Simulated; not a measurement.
# Sr2H2I2, a composed functional: a self-consistent calculation at fixed positions

Program: an electronic-structure code (development build), plane waves with its own PAW datasets. The cell is a known structure type with other elements put in, then strained and with its atoms displaced. It was generated, and needn't be a real material.

## Input

Lengths are in Å, energies in eV and positions fractional. Keys for the starting density, mixing and convergence are left out.

```yaml
crystal:
  lattice:
    - [4.50161, 0.036776, -0.008744]
    - [0.036776, 4.491817, 0.004436]
    - [-0.014984, 0.007602, 7.743998]
  atoms:
    - { symbol: Sr, position: [0.001897, 0.484973, 0.1732] }
    - { symbol: Sr, position: [0.537863, 0.986316, 0.837244] }
    - { symbol: H, position: [0.957555, 0.973334, 0.013553] }
    - { symbol: H, position: [0.535073, 0.504636, 0.975609] }
    - { symbol: I, position: [0.040547, 0.5026, 0.693512] }
    - { symbol: I, position: [0.530898, 0.95798, 0.30421] }
kpoints:
  mp_grid: { grid: [4, 4, 3], shift: [0.5, 0.0, 0.5] }
magnetization:
  spin_polarized: false
scf:
  occupations: { method: fermi_dirac, width: 0.0279 }
  lower_state_search: "off"
hamiltonian:
  pseudopotentials: { kind: paw }
  xc: { exchange: slater, correlation: lda }
basis:
  ecutwfc: 420
```

## Result

- Free energy: -21638.4657 eV per cell, -3606.4110 eV per atom (its zero depends on the PAW datasets)
- Energy extrapolated to zero smearing: -21638.4657 eV per cell
- Valence electrons: 56
- k-points at the start of the run: 24
- Spin: not polarised

Electrons near each atom are the smooth valence density's integral over a sphere (radii in Å: Sr 1.40, H 0.66, I 1.40). The spheres may overlap, only waves up to 11 Å⁻¹ are summed, and the values aren't ionic charges.

| Atom | Electrons |
|---|---|
| Sr 1 | 8.00 |
| Sr 2 | 8.03 |
| H 3 | 0.62 |
| H 4 | 0.61 |
| I 5 | 15.15 |
| I 6 | 15.16 |

Long-wave Fourier components of the smooth valence density, as its integral over the cell times exp(-iG·r), in electrons:

| h k l | d, Å | Re | Im |
|---|---|---|---|
| 0 0 1 | 7.744 | -0.14 | -0.26 |
| 1 0 0 | 4.501 | 0.00 | 1.19 |
| 0 1 0 | 4.491 | -0.47 | 3.83 |
| 1 0 -1 | 3.898 | -4.24 | -10.6 |
| 0 1 1 | 3.889 | 2.57 | -13.5 |
| 1 0 1 | 3.885 | 3.51 | 13.5 |
| 0 1 -1 | 3.882 | -1.26 | 11.6 |
| 0 0 2 | 3.872 | -23.0 | 0.25 |
| 1 1 0 | 3.206 | -29.3 | 2.59 |
| 1 -1 0 | 3.154 | -27.5 | 9.13 |
| 1 1 -1 | 2.963 | 7.72 | -0.97 |
| 1 1 1 | 2.961 | -0.35 | 0.23 |
| 1 0 -2 | 2.941 | 3.61 | 20.8 |
| 0 1 2 | 2.936 | -1.61 | 17.9 |

This state isn't known to be the ground state.
